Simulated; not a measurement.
# TaCa2Rh2, PBE: a self-consistent calculation at fixed positions

Program: an electronic-structure code (development build), plane waves with its own PAW datasets. The cell is disordered. It was generated, and needn't be a real material.

## Input

Lengths are in Å, energies in eV and positions fractional. Keys for the starting density, mixing and convergence are left out.

```yaml
crystal:
  lattice:
    - [4.924186, 0.178656, -0.42004]
    - [0.525543, 4.547279, 0.119465]
    - [1.19476, 0.425409, 4.592747]
  atoms:
    - { symbol: Ta, position: [0.566545, 0.936411, 0.702281] }
    - { symbol: Ca, position: [0.290346, 0.160521, 0.231926] }
    - { symbol: Ca, position: [0.825261, 0.30518, 0.933572] }
    - { symbol: Rh, position: [0.825345, 0.533065, 0.399524] }
    - { symbol: Rh, position: [0.110406, 0.749155, 0.962451] }
kpoints:
  mp_grid: { grid: [4, 4, 4], shift: [0.5, 0.5, 0.5] }
magnetization:
  spin_polarized: false
scf:
  occupations: { method: fermi_dirac }
  lower_state_search: "off"
hamiltonian:
  pseudopotentials: { kind: paw }
  xc: pbe
basis:
  ecutwfc: 420
```

## Result

- Free energy: -26367.5327 eV per cell, -5273.5065 eV per atom (its zero depends on the PAW datasets)
- Energy extrapolated to zero smearing: -26367.4406 eV per cell
- Valence electrons: 67
- k-points at the start of the run: 32
- Spin: not polarised

Electrons near each atom are the smooth valence density's integral over a sphere (radii in Å: Ta 1.40, Ca 1.40, Rh 1.40). The spheres may overlap, only waves up to 11 Å⁻¹ are summed, and the values aren't ionic charges.

| Atom | Electrons |
|---|---|
| Ta 1 | 11.15 |
| Ca 2 | 8.79 |
| Ca 3 | 9.03 |
| Rh 4 | 16.36 |
| Rh 5 | 16.37 |

Long-wave Fourier components of the smooth valence density, as its integral over the cell times exp(-iG·r), in electrons:

| h k l | d, Å | Re | Im |
|---|---|---|---|
| 1 0 0 | 4.833 | 10.0 | 6.89 |
| 0 0 1 | 4.660 | 7.21 | -0.28 |
| 0 1 0 | 4.496 | -3.55 | 6.99 |
| 1 0 1 | 3.645 | 5.98 | -18.1 |
| 1 1 0 | 3.522 | -9.18 | -6.56 |
| 0 1 1 | 3.450 | -1.13 | 12.0 |
| 1 1 1 | 3.138 | 10.2 | 17.5 |
| 1 0 -1 | 3.124 | 11.1 | -7.18 |
| 1 -1 0 | 3.102 | -16.4 | -17.5 |
| 0 1 -1 | 3.057 | 11.7 | -5.70 |
| 1 -1 1 | 2.600 | -18.1 | -9.52 |
| 1 1 -1 | 2.567 | 20.4 | 3.50 |
| 1 -1 -1 | 2.564 | 4.23 | 8.05 |
| 2 0 0 | 2.417 | -6.96 | 0.84 |

This state isn't known to be the ground state.
